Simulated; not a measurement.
# Hf2Te2Ge2Cl, a composed functional: a self-consistent calculation at fixed positions

Program: an electronic-structure code (development build), plane waves with its own PAW datasets. The cell is a crystal's, with a point defect. It was generated, and needn't be a real material.

## Input

Lengths are in Å, energies in eV and positions fractional. Keys for the starting density, mixing and convergence are left out.

```yaml
crystal:
  lattice:
    - [4.045058, 0.006595, 0.037621]
    - [0.006595, 4.078319, -0.006038]
    - [0.082629, -0.013261, 8.996763]
  atoms:
    - { symbol: Hf, position: [0.018906, 0.512822, 0.213731] }
    - { symbol: Hf, position: [0.500778, 0.981669, 0.768671] }
    - { symbol: Te, position: [0.943136, 0.445024, 0.628227] }
    - { symbol: Te, position: [0.542514, 0.067546, 0.35906] }
    - { symbol: Ge, position: [0.034204, 0.014367, 0.001263] }
    - { symbol: Ge, position: [0.520862, 0.471655, 0.973635] }
    - { symbol: Cl, position: [0.544369, 0.069323, 0.153323] }
kpoints:
  mp_grid: { grid: [3, 3, 1], shift: [0, 0, 0] }
magnetization:
  spin_polarized: false
scf:
  occupations: { method: fermi_dirac }
hamiltonian:
  pseudopotentials: { kind: paw }
  xc:
    exchange: pbe
    correlation: pbe
    exx: { coeff: 0.426, omega: 0.26 }
basis:
  ecutwfc: 420
```

## Result

The hybrid ran on the mesh above. Its free energy and density were then corrected to a 5×5×2 mesh, by adding the change that a PBE run showed between the two meshes.

- Free energy: -55084.8987 eV per cell, -7869.2712 eV per atom (its zero depends on the PAW datasets)
- Valence electrons: 119
- k-points at the start of the run: 5
- Spin: not polarised

Electrons near each atom are the smooth valence density's integral over a sphere (radii in Å: Hf 1.40, Te 1.40, Ge 1.40, Cl 1.28). The spheres may overlap, only waves up to 11 Å⁻¹ are summed, and the values aren't ionic charges.

| Atom | Electrons |
|---|---|
| Hf 1 | 23.83 |
| Hf 2 | 23.79 |
| Te 3 | 14.16 |
| Te 4 | 14.96 |
| Ge 5 | 13.20 |
| Ge 6 | 13.19 |
| Cl 7 | 7.34 |

Long-wave Fourier components of the smooth valence density, as its integral over the cell times exp(-iG·r), in electrons:

| h k l | d, Å | Re | Im |
|---|---|---|---|
| 0 0 1 | 8.996 | 18.8 | -3.43 |
| 0 0 2 | 4.498 | -21.5 | -5.71 |
| 0 1 0 | 4.078 | 3.83 | -9.80 |
| 1 0 0 | 4.045 | -4.96 | 5.24 |
| 0 1 -1 | 3.719 | 4.02 | -15.6 |
| 1 0 1 | 3.715 | -3.00 | -26.3 |
| 0 1 1 | 3.710 | -1.41 | 20.0 |
| 1 0 -1 | 3.664 | 1.38 | 15.6 |
| 1 0 2 | 3.035 | 4.90 | -30.0 |
| 0 1 -2 | 3.026 | -3.08 | -27.1 |
| 0 1 2 | 3.017 | -3.20 | 18.8 |
| 0 0 3 | 2.998 | 13.1 | 2.41 |
| 1 0 -2 | 2.980 | 4.03 | 29.3 |
| 1 1 0 | 2.877 | -30.9 | 1.08 |

This state isn't known to be the ground state.
